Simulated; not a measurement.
# Hg8S4O4, r2SCAN: a self-consistent calculation at fixed positions

Program: an electronic-structure code (development build), plane waves with its own PAW datasets. The cell is a known structure type with other elements put in, at an estimated volume. It was generated, and needn't be a real material.

## Input

Lengths are in Å, energies in eV and positions fractional. Keys for the starting density, mixing and convergence are left out.

```yaml
crystal:
  lattice:
    - [0.0, 6.44341, 0.0]
    - [8.123718, -3.221705, 0.0]
    - [1.24472, 0.0, -6.05843]
  atoms:
    - { symbol: Hg, position: [0.76004, 0.85326, 0.77805] }
    - { symbol: Hg, position: [0.90678, 0.14674, 0.72195] }
    - { symbol: Hg, position: [0.23996, 0.14674, 0.22195] }
    - { symbol: Hg, position: [0.09322, 0.85326, 0.27805] }
    - { symbol: Hg, position: [0.34078, 0.4898, 0.78933] }
    - { symbol: Hg, position: [0.85098, 0.5102, 0.71067] }
    - { symbol: Hg, position: [0.65922, 0.5102, 0.21067] }
    - { symbol: Hg, position: [0.14902, 0.4898, 0.28933] }
    - { symbol: S, position: [0.4464, 0.22788, 0.67677] }
    - { symbol: S, position: [0.21852, 0.77212, 0.82323] }
    - { symbol: S, position: [0.5536, 0.77212, 0.32323] }
    - { symbol: S, position: [0.78148, 0.22788, 0.17677] }
    - { symbol: O, position: [0.6605, 0.6056, 0.8411] }
    - { symbol: O, position: [0.0549, 0.3944, 0.6589] }
    - { symbol: O, position: [0.3395, 0.3944, 0.1589] }
    - { symbol: O, position: [0.9451, 0.6056, 0.3411] }
kpoints:
  mp_grid: { grid: [3, 3, 3], shift: [0.0, 0.0, 0.5] }
magnetization:
  spin_polarized: false
scf:
  occupations: { method: fermi_dirac, width: 0.0177 }
  lower_state_search: "off"
hamiltonian:
  pseudopotentials: { kind: paw }
  xc: r2scan
basis:
  ecutwfc: 500
```

## Result

- Free energy: -116504.3709 eV per cell, -7281.5232 eV per atom (its zero depends on the PAW datasets)
- Energy extrapolated to zero smearing: -116504.3626 eV per cell
- Valence electrons: 208
- k-points at the start of the run: 10
- Spin: not polarised

Electrons near each atom are the smooth valence density's integral over a sphere (radii in Å: Hg 1.40, S 1.32, O 0.95). The spheres may overlap, only waves up to 11 Å⁻¹ are summed, and the values aren't ionic charges.

| Atom | Electrons |
|---|---|
| Hg 1 | 18.87 |
| Hg 2 | 18.87 |
| Hg 3 | 18.87 |
| Hg 4 | 18.87 |
| Hg 5 | 18.90 |
| Hg 6 | 18.90 |
| Hg 7 | 18.90 |
| Hg 8 | 18.90 |
| S 9 | 5.02 |
| S 10 | 5.02 |
| S 11 | 5.02 |
| S 12 | 5.02 |
| O 13 | 5.85 |
| O 14 | 5.85 |
| O 15 | 5.85 |
| O 16 | 5.85 |

Long-wave Fourier components of the smooth valence density, as its integral over the cell times exp(-iG·r), in electrons:

| h k l | d, Å | Re | Im |
|---|---|---|---|
| 0 1 0 | 7.957 | -44.0 | 0.00 |
| 1 0 0 | 5.973 | 30.3 | 0.00 |
| 1 -1 0 | 5.973 | 30.3 | 0.00 |
| 1 0 1 | 4.423 | -59.0 | 0.00 |
| 1 -1 -1 | 4.423 | 59.0 | 0.00 |
| 1 0 -1 | 4.101 | 24.1 | 0.00 |
| 1 -1 1 | 4.101 | -24.1 | 0.00 |
| 1 1 0 | 4.096 | -5.47 | 0.00 |
| 1 -2 0 | 4.096 | -5.47 | 0.00 |
| 0 2 0 | 3.979 | 34.0 | 0.00 |
| 1 1 1 | 3.668 | 0.76 | 0.00 |
| 1 -2 -1 | 3.668 | -0.76 | 0.00 |
| 2 -1 0 | 3.222 | -17.4 | 0.00 |
| 1 1 -1 | 3.172 | 13.4 | 0.00 |

This state isn't known to be the ground state.
